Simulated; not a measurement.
# Ca2Br2F2, PBE: a self-consistent calculation at fixed positions

Program: an electronic-structure code (development build), plane waves with its own PAW datasets. The cell is a known structure type with other elements put in, then strained and with its atoms displaced. It was generated, and needn't be a real material. It carries a charge of -1 e.

## Input

Lengths are in Å, energies in eV and positions fractional. Keys for the starting density, mixing and convergence are left out.

```yaml
crystal:
  lattice:
    - [3.979328, 0.041014, 0.022636]
    - [0.041014, 4.032066, -0.037073]
    - [0.039634, -0.064912, 7.111095]
  atoms:
    - { symbol: Ca, position: [0.253162, 0.229474, 0.221736] }
    - { symbol: Ca, position: [0.744973, 0.726666, 0.831383] }
    - { symbol: Br, position: [0.253186, 0.249573, 0.644448] }
    - { symbol: Br, position: [0.74541, 0.730385, 0.343671] }
    - { symbol: F, position: [0.763017, 0.256132, 0.976435] }
    - { symbol: F, position: [0.270973, 0.759305, 0.984907] }
kpoints:
  mp_grid: { grid: [5, 5, 3], shift: [0.0, 0.0, 0.0] }
magnetization:
  spin_polarized: false
scf:
  occupations: { method: fermi_dirac, width: 0.0297 }
  lower_state_search: "off"
hamiltonian:
  pseudopotentials: { kind: paw }
  xc: pbe
total_charge: -1
basis:
  ecutwfc: 420
```

## Result

- Free energy: -10817.9794 eV per cell, -1802.9966 eV per atom (its zero depends on the PAW datasets)
- Energy extrapolated to zero smearing: -10817.9731 eV per cell
- Valence electrons: 49
- k-points at the start of the run: 38
- Spin: not polarised

Electrons near each atom are the smooth valence density's integral over a sphere (radii in Å: Ca 1.40, Br 1.40, F 0.96). The spheres may overlap, only waves up to 11 Å⁻¹ are summed, and the values aren't ionic charges.

| Atom | Electrons |
|---|---|
| Ca 1 | 8.58 |
| Ca 2 | 8.68 |
| Br 3 | 6.23 |
| Br 4 | 6.25 |
| F 5 | 6.75 |
| F 6 | 6.75 |

Long-wave Fourier components of the smooth valence density, as the integral over the cell of the density times exp(-iG·r), in electrons:

| h k l | d, Å | Re | Im |
|---|---|---|---|
| 0 0 1 | 7.110 | 12.1 | 0.36 |
| 0 1 0 | 4.031 | -0.53 | -0.06 |
| 1 0 0 | 3.978 | -0.88 | 0.04 |
| 0 0 2 | 3.555 | -0.27 | 5.91 |
| 0 1 -1 | 3.535 | 5.44 | 3.51 |
| 1 0 1 | 3.489 | -6.38 | 2.19 |
| 0 1 1 | 3.479 | -5.32 | 1.00 |
| 1 0 -1 | 3.455 | 5.76 | 2.23 |
| 1 1 0 | 2.861 | -5.26 | -3.58 |
| 1 -1 0 | 2.803 | 4.88 | -1.07 |
| 0 1 -2 | 2.691 | 9.88 | 3.11 |
| 1 0 2 | 2.666 | -11.0 | 1.62 |
| 1 1 -1 | 2.659 | 9.18 | -3.83 |
| 1 1 1 | 2.650 | 9.41 | -0.10 |

This state isn't known to be the ground state.
